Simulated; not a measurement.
# Pb2Li6, HSE06: a self-consistent calculation at fixed positions

Program: an electronic-structure code (development build), plane waves with its own PAW datasets. The cell is strained, with displaced atoms. It was generated, and needn't be a real material.

## Input

Lengths are in Å, energies in eV and positions fractional. Keys for the starting density, mixing and convergence are left out.

```yaml
crystal:
  lattice:
    - [-6.665421, 3.210288, 3.412889]
    - [3.332942, -0.010709, 3.42406]
    - [3.412006, 3.458653, -0.089774]
  atoms:
    - { symbol: Pb, position: [0.001767, 0.006743, 0.007001] }
    - { symbol: Pb, position: [0.493943, 0.490252, 0.507517] }
    - { symbol: Li, position: [0.24632, 0.746501, 0.760147] }
    - { symbol: Li, position: [0.748575, 0.253988, 0.250088] }
    - { symbol: Li, position: [0.126059, 0.365748, 0.38195] }
    - { symbol: Li, position: [0.625055, 0.896333, 0.874672] }
    - { symbol: Li, position: [0.375057, 0.132252, 0.132559] }
    - { symbol: Li, position: [0.883834, 0.632305, 0.632128] }
kpoints:
  mp_grid: { grid: [1, 3, 3], shift: [0, 0, 0] }
magnetization:
  spin_polarized: false
scf:
  occupations: { method: gaussian, width: 0.0445 }
hamiltonian:
  pseudopotentials: { kind: paw }
  xc: hse06
basis:
  ecutwfc: 420
```

## Result

The hybrid ran on the mesh above. Its free energy and density were then corrected to a 3×4×4 mesh, by adding the change that a PBE run showed between the two meshes.

- Free energy: -25051.3747 eV per cell, -3131.4218 eV per atom (its zero depends on the PAW datasets)
- Valence electrons: 46
- k-points at the start of the run: 5
- Spin: not polarised

Electrons near each atom are the smooth valence density's integral over a sphere (radii in Å: Pb 1.40, Li 1.40). The spheres may overlap, only waves up to 11 Å⁻¹ are summed, and the values aren't ionic charges.

| Atom | Electrons |
|---|---|
| Pb 1 | 12.08 |
| Pb 2 | 12.08 |
| Li 3 | 2.49 |
| Li 4 | 2.47 |
| Li 5 | 2.67 |
| Li 6 | 2.64 |
| Li 7 | 2.66 |
| Li 8 | 2.64 |

Long-wave Fourier components of the smooth valence density, as its integral over the cell times exp(-iG·r), in electrons:

| h k l | d, Å | Re | Im |
|---|---|---|---|
| 1 0 0 | 7.677 | 0.14 | -0.74 |
| 0 0 1 | 4.186 | 0.07 | 0.10 |
| 0 1 0 | 4.156 | 0.20 | -1.34 |
| 1 -1 -1 | 4.068 | -0.26 | 0.81 |
| 1 0 -1 | 4.038 | 15.1 | 0.94 |
| 1 -1 0 | 3.913 | 14.7 | -0.02 |
| 0 1 1 | 3.901 | 14.6 | -0.54 |
| 2 0 0 | 3.838 | 14.7 | 0.36 |
| 1 1 0 | 3.441 | 13.0 | 0.90 |
| 1 0 1 | 3.396 | 12.9 | -0.21 |
| 2 -1 -1 | 3.351 | 12.7 | 0.96 |
| 2 0 -1 | 3.170 | -0.32 | -0.91 |
| 1 1 1 | 3.087 | -0.28 | -1.01 |
| 2 -1 0 | 3.062 | 0.18 | -0.35 |

This state isn't known to be the ground state.
